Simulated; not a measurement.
# Pd3YbBRhHg2, r2SCAN +U: a self-consistent calculation at fixed positions

Program: an electronic-structure code (development build), plane waves with its own PAW datasets. The cell is a stack of two films. It was generated, and needn't be a real material.

## Input

Lengths are in Å, energies in eV and positions fractional. Keys for the starting density, mixing and convergence are left out.

```yaml
crystal:
  lattice:
    - [4.446946, -0.044264, -0.029045]
    - [-0.044264, 4.304327, -0.035461]
    - [-0.049045, -0.05988, 7.375545]
  atoms:
    - { symbol: Pd, position: [0.287232, 0.364217, 0.385865] }
    - { symbol: Pd, position: [0.3007, 0.878036, 0.129782] }
    - { symbol: Pd, position: [0.796782, 0.876164, 0.38425] }
    - { symbol: Yb, position: [0.796629, 0.386664, 0.123161] }
    - { symbol: B, position: [0.298243, 0.863683, 0.366632] }
    - { symbol: Rh, position: [0.269647, 0.373531, 0.849055] }
    - { symbol: Hg, position: [0.269036, 0.875438, 0.632862] }
    - { symbol: Hg, position: [0.760989, 0.378855, 0.624329] }
kpoints:
  mp_grid: { grid: [4, 4, 3], shift: [0.0, 0.0, 0.0] }
magnetization:
  spin_polarized: false
scf:
  occupations: { method: fermi_dirac }
hamiltonian:
  pseudopotentials: { kind: paw }
  xc: r2scan
  hubbard:
    projectors: all-electron-ortho-atomic
    sites: [{ species: Yb, l: f, u_eff: 3.27 }]
basis:
  ecutwfc: 500
```

## Result

- Free energy: -68990.3275 eV per cell, -8623.7909 eV per atom (its zero depends on the PAW datasets)
- Energy extrapolated to zero smearing: -68990.2538 eV per cell
- Valence electrons: 138
- k-points at the start of the run: 26
- Spin: not polarised

Electrons near each atom are the smooth valence density's integral over a sphere (radii in Å: Pd 1.40, Yb 1.40, B 1.15, Rh 1.40, Hg 1.40). The spheres may overlap, only waves up to 11 Å⁻¹ are summed, and the values aren't ionic charges.

| Atom | Electrons |
|---|---|
| Pd 1 | 17.57 |
| Pd 2 | 17.65 |
| Pd 3 | 17.53 |
| Yb 4 | 22.13 |
| B 5 | 3.87 |
| Rh 6 | 16.20 |
| Hg 7 | 18.96 |
| Hg 8 | 18.71 |

Eigenvalues of the Hubbard occupation matrices (for one spin):

- Yb 4 4f: 0.97 0.98 0.99 0.99 0.99 0.99 0.99

Long-wave Fourier components of the smooth valence density, as its integral over the cell times exp(-iG·r), in electrons:

| h k l | d, Å | Re | Im |
|---|---|---|---|
| 0 0 1 | 7.374 | -15.6 | -12.3 |
| 1 0 0 | 4.446 | -1.14 | -10.7 |
| 0 1 0 | 4.303 | -12.0 | -11.4 |
| 1 0 -1 | 3.830 | -12.1 | -0.11 |
| 1 0 1 | 3.785 | 12.6 | -5.35 |
| 0 1 -1 | 3.744 | -14.9 | -1.84 |
| 0 1 1 | 3.690 | -3.41 | -13.0 |
| 0 0 2 | 3.687 | -2.69 | -20.3 |
| 1 -1 0 | 3.124 | -15.7 | -13.8 |
| 1 1 0 | 3.061 | 9.34 | -18.1 |
| 1 -1 1 | 2.879 | -10.2 | -5.00 |
| 1 -1 -1 | 2.874 | -16.1 | -0.83 |
| 1 0 -2 | 2.857 | -14.8 | 6.89 |
| 1 1 -1 | 2.848 | 1.08 | -18.1 |

This state isn't known to be the ground state.
